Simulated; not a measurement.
# SnSe4Cu2Hg, a composed functional: a self-consistent calculation at fixed positions

Program: an electronic-structure code (development build), plane waves with its own PAW datasets. The cell is a slab in vacuum. It was generated, and needn't be a real material.

## Input

Lengths are in Å, energies in eV and positions fractional. Keys for the starting density, mixing and convergence are left out.

```yaml
crystal:
  lattice:
    - [5.86173, 0.0, 0.0]
    - [-3.100882, 6.489104, 0.0]
    - [0.0, 0.0, 21.30453284]
  atoms:
    - { symbol: Sn, position: [0.674649, 0.318607, 0.57969264] }
    - { symbol: Se, position: [0.751985, 0.011374, 0.55333026] }
    - { symbol: Se, position: [0.467476, 0.443843, 0.48453803] }
    - { symbol: Se, position: [0.152298, 0.798026, 0.42692019] }
    - { symbol: Se, position: [0.049262, 0.666444, 0.60102387] }
    - { symbol: Cu, position: [0.373152, 0.721244, 0.51665119] }
    - { symbol: Cu, position: [0.775488, 0.531639, 0.39897613] }
    - { symbol: Hg, position: [0.051676, 0.105233, 0.45799714] }
kpoints:
  mp_grid: { grid: [4, 3, 1], shift: [0.5, 0.0, 0.0] }
magnetization:
  spin_polarized: false
scf:
  occupations: { method: fermi_dirac }
  lower_state_search: "off"
hamiltonian:
  pseudopotentials: { kind: paw }
  xc:
    exchange: { pbe: { weight: 1.0, kappa: 1.034, mu: 0.2049 } }
    correlation: pbe
efield:
  axis: 3
  dipole_correction: true
  amplitude: -0.206
basis:
  ecutwfc: 420
```

## Result

- Free energy: -54907.2662 eV per cell, -6863.4083 eV per atom (its zero depends on the PAW datasets)
- Energy extrapolated to zero smearing: -54907.1970 eV per cell
- Valence electrons: 136
- k-points at the start of the run: 6
- Spin: not polarised

Electrons near each atom are the smooth valence density's integral over a sphere (radii in Å: Sn 1.40, Se 1.40, Cu 1.40, Hg 1.40). The spheres may overlap, only waves up to 11 Å⁻¹ are summed, and the values aren't ionic charges.

| Atom | Electrons |
|---|---|
| Sn 1 | 12.20 |
| Se 2 | 15.05 |
| Se 3 | 15.04 |
| Se 4 | 15.00 |
| Se 5 | 14.89 |
| Cu 6 | 18.47 |
| Cu 7 | 18.28 |
| Hg 8 | 18.58 |

Long-wave Fourier components of the smooth valence density, as its integral over the cell times exp(-iG·r), in electrons:

| h k l | d, Å | Re | Im |
|---|---|---|---|
| 0 0 1 | 21.305 | -123 | -1.60 |
| 0 0 2 | 10.652 | 88.4 | 3.15 |
| 0 0 3 | 7.101 | -44.9 | -4.31 |
| 0 1 0 | 6.489 | -13.7 | 19.8 |
| 0 1 1 | 6.207 | 11.1 | -13.2 |
| 0 1 -1 | 6.207 | 8.68 | -20.4 |
| 0 1 2 | 5.542 | -2.56 | 3.42 |
| 0 1 -2 | 5.542 | 1.42 | 15.0 |
| 1 -1 0 | 5.394 | -6.29 | -15.1 |
| 0 0 4 | 5.326 | 6.11 | 4.56 |
| 1 0 0 | 5.289 | 9.56 | 4.65 |
| 1 -1 1 | 5.229 | -6.91 | -4.17 |
| 1 -1 -1 | 5.229 | 13.2 | 21.5 |
| 1 0 1 | 5.133 | -7.95 | -5.40 |

This state isn't known to be the ground state.
